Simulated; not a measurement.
# Pb3S6, Hartree-Fock: a self-consistent calculation at fixed positions

Program: an electronic-structure code (development build), plane waves with its own PAW datasets. The cell is a known structure type with other elements put in, at an estimated volume. It was generated, and needn't be a real material.

## Input

Lengths are in Å, energies in eV and positions fractional. Keys for the starting density, mixing and convergence are left out.

```yaml
crystal:
  lattice:
    - [3.897871, 0.0, 0.0]
    - [-1.948935, 3.375657, 0.0]
    - [0.0, 0.0, 17.908651]
  atoms:
    - { symbol: Pb, position: [0.0, 0.0, 0.0] }
    - { symbol: Pb, position: [0.0, 0.0, 0.33333] }
    - { symbol: Pb, position: [0.66667, 0.33333, 0.66667] }
    - { symbol: S, position: [0.0, 0.0, 0.579] }
    - { symbol: S, position: [0.33333, 0.66667, 0.088] }
    - { symbol: S, position: [0.66667, 0.33333, 0.912] }
    - { symbol: S, position: [0.33333, 0.66667, 0.755] }
    - { symbol: S, position: [0.66667, 0.33333, 0.245] }
    - { symbol: S, position: [0.33333, 0.66667, 0.421] }
kpoints:
  mp_grid: { grid: [3, 3, 1], shift: [0, 0, 0] }
magnetization:
  spin_polarized: false
scf:
  occupations: { method: fermi_dirac, width: 0.0138 }
hamiltonian:
  pseudopotentials: { kind: paw }
  xc: hf
basis:
  ecutwfc: 420
```

## Result

The hybrid ran on the mesh above. Its free energy and density were then corrected to a 5×5×1 mesh, by adding the change that a PBE run showed between the two meshes.

- Free energy: -40640.0319 eV per cell, -4515.5591 eV per atom (its zero depends on the PAW datasets)
- Valence electrons: 78
- k-points at the start of the run: 3
- Spin: not polarised

Electrons near each atom are the smooth valence density's integral over a sphere (radii in Å: Pb 1.40, S 1.32). The spheres may overlap, only waves up to 11 Å⁻¹ are summed, and the values aren't ionic charges.

| Atom | Electrons |
|---|---|
| Pb 1 | 11.67 |
| Pb 2 | 11.68 |
| Pb 3 | 11.68 |
| S 4 | 5.20 |
| S 5 | 5.20 |
| S 6 | 5.20 |
| S 7 | 5.20 |
| S 8 | 5.20 |
| S 9 | 5.21 |

Long-wave Fourier components of the smooth valence density, as its integral over the cell times exp(-iG·r), in electrons:

| h k l | d, Å | Re | Im |
|---|---|---|---|
| 0 0 1 | 17.909 | 0.04 | 0.00 |
| 0 0 2 | 8.954 | -0.04 | 0.00 |
| 0 0 3 | 5.970 | 31.6 | 0.00 |
| 0 0 4 | 4.477 | -0.05 | -0.01 |
| 0 0 5 | 3.582 | 0.11 | 0.01 |
| 1 0 0 | 3.376 | 7.63 | 4.40 |
| 1 -1 0 | 3.376 | 7.63 | -4.40 |
| 0 1 0 | 3.376 | 7.63 | -4.40 |
| 1 0 1 | 3.317 | -2.80 | -9.49 |
| 1 0 -1 | 3.317 | 6.85 | 7.16 |
| 1 -1 1 | 3.317 | 6.85 | -7.16 |
| 1 -1 -1 | 3.317 | -2.80 | 9.49 |
| 0 1 1 | 3.317 | 6.85 | -7.16 |
| 0 1 -1 | 3.317 | -2.80 | 9.49 |

This state isn't known to be the ground state.
